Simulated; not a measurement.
# Ba2Te8Al4, a composed functional: a self-consistent calculation at fixed positions

Program: an electronic-structure code (development build), plane waves with its own PAW datasets. The cell is a slab in vacuum. It was generated, and needn't be a real material.

## Input

Lengths are in Å, energies in eV and positions fractional. Keys for the starting density, mixing and convergence are left out.

```yaml
crystal:
  lattice:
    - [6.75247, 0.0, 0.0]
    - [-0.108964, -8.578753, 0.0]
    - [0.0, 0.0, 24.18444897]
  atoms:
    - { symbol: Ba, position: [0.037657, 0.293728, 0.53318688] }
    - { symbol: Ba, position: [0.981908, 0.782727, 0.35146552] }
    - { symbol: Te, position: [0.756354, 0.090334, 0.41290019] }
    - { symbol: Te, position: [0.738606, 0.950761, 0.58633819] }
    - { symbol: Te, position: [0.7228, 0.455016, 0.64853448] }
    - { symbol: Te, position: [0.731689, 0.599487, 0.47255095] }
    - { symbol: Te, position: [0.234698, 0.424477, 0.40769692] }
    - { symbol: Te, position: [0.248476, 0.603526, 0.59963397] }
    - { symbol: Te, position: [0.24336, 0.136487, 0.64474225] }
    - { symbol: Te, position: [0.225606, 0.92146, 0.47286638] }
    - { symbol: Al, position: [0.973023, 0.235654, 0.35242683] }
    - { symbol: Al, position: [0.985527, 0.818003, 0.53841577] }
    - { symbol: Al, position: [0.484686, 0.242668, 0.36525521] }
    - { symbol: Al, position: [0.532939, 0.796552, 0.52068277] }
kpoints:
  mp_grid: { grid: [3, 2, 1], shift: [0.5, 0.0, 0.0] }
magnetization:
  spin_polarized: false
scf:
  occupations: { method: fermi_dirac }
  lower_state_search: "off"
hamiltonian:
  pseudopotentials: { kind: paw }
  xc: { exchange: pbe, correlation: lyp }
efield:
  axis: 3
  dipole_correction: true
basis:
  ecutwfc: 420
```

## Result

- Free energy: -69851.9629 eV per cell, -4989.4259 eV per atom (its zero depends on the PAW datasets)
- Energy extrapolated to zero smearing: -69851.7513 eV per cell
- Valence electrons: 160
- k-points at the start of the run: 4
- Spin: not polarised

Electrons near each atom are the smooth valence density's integral over a sphere (radii in Å: Ba 1.40, Te 1.40, Al 1.40). The spheres may overlap, only waves up to 11 Å⁻¹ are summed, and the values aren't ionic charges.

| Atom | Electrons |
|---|---|
| Ba 1 | 7.35 |
| Ba 2 | 7.29 |
| Te 3 | 14.34 |
| Te 4 | 14.30 |
| Te 5 | 13.84 |
| Te 6 | 14.22 |
| Te 7 | 14.23 |
| Te 8 | 14.00 |
| Te 9 | 13.92 |
| Te 10 | 14.30 |
| Al 11 | 2.00 |
| Al 12 | 2.25 |
| Al 13 | 1.93 |
| Al 14 | 2.17 |

Long-wave Fourier components of the smooth valence density, as its integral over the cell times exp(-iG·r), in electrons:

| h k l | d, Å | Re | Im |
|---|---|---|---|
| 0 0 1 | 24.184 | -128 | 11.2 |
| 0 0 2 | 12.092 | 55.5 | -11.4 |
| 0 1 0 | 8.579 | -0.47 | -1.53 |
| 0 1 1 | 8.085 | 1.44 | -7.61 |
| 0 1 -1 | 8.085 | -3.89 | 1.50 |
| 0 0 3 | 8.062 | 11.7 | -1.93 |
| 0 1 2 | 6.997 | 5.69 | 16.9 |
| 0 1 -2 | 6.997 | 3.75 | 8.40 |
| 1 0 0 | 6.752 | 14.8 | -0.39 |
| 1 0 1 | 6.503 | -10.1 | -7.31 |
| 1 0 -1 | 6.503 | -13.5 | 7.33 |
| 0 0 4 | 6.046 | -40.1 | 20.0 |
| 1 0 2 | 5.895 | 2.91 | 8.89 |
| 1 0 -2 | 5.895 | 7.78 | -6.59 |

This state isn't known to be the ground state.
